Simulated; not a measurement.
# O8Re4Si2, PBE: a self-consistent calculation at fixed positions

Program: an electronic-structure code (development build), plane waves with its own PAW datasets. The cell is a known structure type with other elements put in, then strained and with its atoms displaced. It was generated, and needn't be a real material.

## Input

Lengths are in Å, energies in eV and positions fractional. Keys for the starting density, mixing and convergence are left out.

```yaml
crystal:
  lattice:
    - [5.126091, 0.063595, -0.194939]
    - [0.106765, 9.279407, -0.305815]
    - [-0.114268, -0.106778, 2.984988]
  atoms:
    - { symbol: O, position: [0.356725, 0.312072, 0.015394] }
    - { symbol: O, position: [0.651692, 0.68236, 0.047766] }
    - { symbol: O, position: [0.859494, 0.18701, 0.043372] }
    - { symbol: O, position: [0.135398, 0.803904, 0.992345] }
    - { symbol: Re, position: [0.047462, 0.310293, 0.497751] }
    - { symbol: Re, position: [0.93516, 0.665747, 0.547987] }
    - { symbol: Re, position: [0.564967, 0.18598, 0.475618] }
    - { symbol: Re, position: [0.440577, 0.820321, 0.454016] }
    - { symbol: Si, position: [0.013197, 0.001155, 0.055644] }
    - { symbol: Si, position: [0.531718, 0.497794, 0.014472] }
    - { symbol: O, position: [0.238493, 0.056697, 0.529678] }
    - { symbol: O, position: [0.764316, 0.949621, 0.537375] }
    - { symbol: O, position: [0.74732, 0.440124, 0.492106] }
    - { symbol: O, position: [0.285553, 0.560908, 0.518484] }
kpoints:
  mp_grid: { grid: [4, 2, 6], shift: [0.0, 0.5, 0.5] }
magnetization:
  spin_polarized: false
scf:
  occupations: { method: fermi_dirac }
  lower_state_search: "off"
hamiltonian:
  pseudopotentials: { kind: paw }
  xc: pbe
basis:
  ecutwfc: 420
```

## Result

- Free energy: -49266.8760 eV per cell, -3519.0626 eV per atom (its zero depends on the PAW datasets)
- Energy extrapolated to zero smearing: -49266.7269 eV per cell
- Valence electrons: 116
- k-points at the start of the run: 24
- Spin: not polarised

Electrons near each atom are the smooth valence density's integral over a sphere (radii in Å: O 0.95, Re 1.40, Si 1.40). The spheres may overlap, only waves up to 11 Å⁻¹ are summed, and the values aren't ionic charges.

| Atom | Electrons |
|---|---|
| O 1 | 5.77 |
| O 2 | 5.86 |
| O 3 | 5.88 |
| O 4 | 5.80 |
| Re 5 | 14.13 |
| Re 6 | 13.96 |
| Re 7 | 13.89 |
| Re 8 | 13.83 |
| Si 9 | 4.47 |
| Si 10 | 4.53 |
| O 11 | 5.74 |
| O 12 | 5.69 |
| O 13 | 5.83 |
| O 14 | 5.71 |

Long-wave Fourier components of the smooth valence density, as its integral over the cell times exp(-iG·r), in electrons:

| h k l | d, Å | Re | Im |
|---|---|---|---|
| 0 1 0 | 9.261 | -1.03 | -1.35 |
| 1 0 0 | 5.114 | 0.43 | 2.28 |
| 0 2 0 | 4.630 | -23.6 | -2.52 |
| 1 1 0 | 4.515 | -5.75 | -2.58 |
| 1 -1 0 | 4.439 | -7.82 | -0.59 |
| 1 2 0 | 3.467 | 8.35 | -0.97 |
| 1 -2 0 | 3.399 | -8.33 | 1.88 |
| 0 3 0 | 3.087 | 1.45 | 4.20 |
| 0 0 1 | 2.974 | -30.2 | -2.27 |
| 0 1 -1 | 2.888 | 2.12 | 2.47 |
| 0 1 1 | 2.777 | -1.77 | 0.34 |
| 1 3 0 | 2.667 | 17.2 | 1.77 |
| 1 0 -1 | 2.659 | -0.39 | -6.01 |
| 1 -3 0 | 2.620 | 18.6 | 0.08 |

This state isn't known to be the ground state.
